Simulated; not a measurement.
# Sn4Sr2Cu2, a composed functional: a self-consistent calculation at fixed positions

Program: an electronic-structure code (development build), plane waves with its own PAW datasets. The cell is strained, with displaced atoms. It was generated, and needn't be a real material.

## Input

Lengths are in Å, energies in eV and positions fractional. Keys for the starting density, mixing and convergence are left out.

```yaml
crystal:
  lattice:
    - [4.657721, -0.005012, 0.060599]
    - [2.339581, -9.738492, 0.055043]
    - [-0.059936, 0.011441, -4.593492]
  atoms:
    - { symbol: Sn, position: [0.054428, 0.910684, 0.756749] }
    - { symbol: Sn, position: [0.997192, 0.078104, 0.261208] }
    - { symbol: Sr, position: [0.410872, 0.206632, 0.706919] }
    - { symbol: Sr, position: [0.631767, 0.779574, 0.249929] }
    - { symbol: Sn, position: [0.716691, 0.513359, 0.816713] }
    - { symbol: Sn, position: [0.276791, 0.489587, 0.223371] }
    - { symbol: Cu, position: [0.178538, 0.650404, 0.706297] }
    - { symbol: Cu, position: [0.823116, 0.348568, 0.251987] }
kpoints:
  mp_grid: { grid: [3, 1, 3], shift: [0, 0, 0] }
magnetization:
  spin_polarized: false
scf:
  occupations: { method: fermi_dirac }
hamiltonian:
  pseudopotentials: { kind: paw }
  xc: { preset: r2scan0, exx: 0.186 }
basis:
  ecutwfc: 500
```

## Result

The hybrid ran on the mesh above. Its free energy and density were then corrected to a 4×2×4 mesh, by adding the change that an r2SCAN run showed between the two meshes.

- Free energy: -44526.5003 eV per cell, -5565.8125 eV per atom (its zero depends on the PAW datasets)
- Valence electrons: 114
- k-points at the start of the run: 5
- Spin: not polarised

Electrons near each atom are the smooth valence density's integral over a sphere (radii in Å: Sn 1.40, Sr 1.40, Cu 1.40). The spheres may overlap, only waves up to 11 Å⁻¹ are summed, and the values aren't ionic charges.

| Atom | Electrons |
|---|---|
| Sn 1 | 12.35 |
| Sn 2 | 12.36 |
| Sr 3 | 7.98 |
| Sr 4 | 8.01 |
| Sn 5 | 12.35 |
| Sn 6 | 12.32 |
| Cu 7 | 18.58 |
| Cu 8 | 18.56 |

Long-wave Fourier components of the smooth valence density, as its integral over the cell times exp(-iG·r), in electrons:

| h k l | d, Å | Re | Im |
|---|---|---|---|
| 0 1 0 | 9.736 | -20.9 | 1.16 |
| 0 2 0 | 4.868 | 9.48 | -0.80 |
| 0 0 1 | 4.592 | -0.73 | -1.66 |
| 1 1 0 | 4.531 | 27.8 | -1.61 |
| 1 0 0 | 4.527 | 21.4 | -2.18 |
| 0 1 -1 | 4.161 | 22.3 | -2.14 |
| 0 1 1 | 4.145 | -29.9 | 0.13 |
| 1 2 0 | 3.787 | -15.4 | -1.42 |
| 1 -1 0 | 3.780 | -6.95 | -3.40 |
| 0 2 -1 | 3.349 | -12.5 | 5.80 |
| 0 2 1 | 3.332 | 27.2 | 4.08 |
| 1 1 -1 | 3.269 | 20.8 | -7.46 |
| 1 0 -1 | 3.264 | -21.7 | 7.98 |
| 0 3 0 | 3.245 | 5.74 | -0.10 |

This state isn't known to be the ground state.
